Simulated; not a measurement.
# CdSe2Co2, r2SCAN with spin-orbit coupling: a self-consistent calculation at fixed positions

Program: an electronic-structure code (development build), plane waves with its own PAW datasets. The cell is a known structure type with other elements put in, then strained and with its atoms displaced. It was generated, and needn't be a real material.

## Input

Lengths are in Å, energies in eV and positions fractional. Keys for the starting density, mixing and convergence are left out.

```yaml
crystal:
  lattice:
    - [0.058773, 3.612907, 0.004182]
    - [3.648791, 0.058773, -0.017611]
    - [1.884671, 1.828504, -6.462984]
  atoms:
    - { symbol: Cd, position: [0.001399, 0.991629, 0.99474] }
    - { symbol: Se, position: [0.345148, 0.352422, 0.292445] }
    - { symbol: Se, position: [0.649066, 0.653166, 0.700898] }
    - { symbol: Co, position: [0.740459, 0.256771, 0.499593], spin: 3, spin_axis: [0.52006, -0.72917, -0.4448] }
    - { symbol: Co, position: [0.256596, 0.739815, 0.501725], spin: 3, spin_axis: [0.52006, -0.72917, -0.4448] }
kpoints:
  mp_grid: { grid: [5, 5, 3], shift: [0.5, 0.0, 0.0] }
magnetization:
  noncollinear: true
  spin_orbit: true
scf:
  occupations: { method: fermi_dirac }
hamiltonian:
  pseudopotentials: { kind: paw_fr }
  xc: r2scan
basis:
  ecutwfc: 500
```

## Result

- Free energy: -29469.9424 eV per cell, -5893.9885 eV per atom (its zero depends on the PAW datasets)
- Energy extrapolated to zero smearing: -29469.8891 eV per cell
- Valence electrons: 86
- k-points at the start of the run: 75
- Spin: spinor wavefunctions
- Total spin moment of the cell: about (0.6, -0.8, -0.5) μB

Electrons near each atom are the smooth valence density's integral over a sphere (radii in Å: Cd 1.40, Se 1.40, Co 1.39). The spheres may overlap, only waves up to 11 Å⁻¹ are summed, and the values aren't ionic charges. The spin moments are the program's own, under a smooth weight round each atom that overlaps its neighbours', so an atom can show some of a neighbour's spin and they needn't add up to the total.

| Atom | Electrons | Spin moment (x, y, z), μB |
|---|---|---|
| Cd 1 | 18.61 | -0.01, 0.01, 0.00 |
| Se 2 | 15.49 | 0.01, -0.02, -0.01 |
| Se 3 | 15.59 | 0.01, -0.02, -0.01 |
| Co 4 | 17.43 | 0.28, -0.40, -0.24 |
| Co 5 | 17.44 | 0.29, -0.40, -0.25 |

Long-wave Fourier components of the smooth valence density, as its integral over the cell times exp(-iG·r), in electrons:

| h k l | d, Å | Re | Im |
|---|---|---|---|
| 0 0 1 | 6.456 | -21.8 | 0.55 |
| 0 1 1 | 3.519 | 1.45 | 1.22 |
| 0 1 0 | 3.501 | -0.64 | 1.00 |
| 1 0 0 | 3.480 | -0.37 | -0.39 |
| 1 0 1 | 3.476 | 1.60 | -0.21 |
| 0 0 2 | 3.228 | 21.2 | -0.09 |
| 0 1 2 | 2.796 | 31.1 | 1.98 |
| 1 0 -1 | 2.770 | 33.3 | -0.57 |
| 0 1 -1 | 2.769 | 33.6 | -0.47 |
| 1 0 2 | 2.763 | 30.2 | 1.87 |
| 1 1 1 | 2.609 | 8.43 | 0.99 |
| 1 -1 0 | 2.526 | 8.24 | 0.00 |
| 1 1 2 | 2.423 | 29.1 | 1.32 |
| 1 1 0 | 2.414 | 27.6 | 0.94 |

This state isn't known to be the ground state.
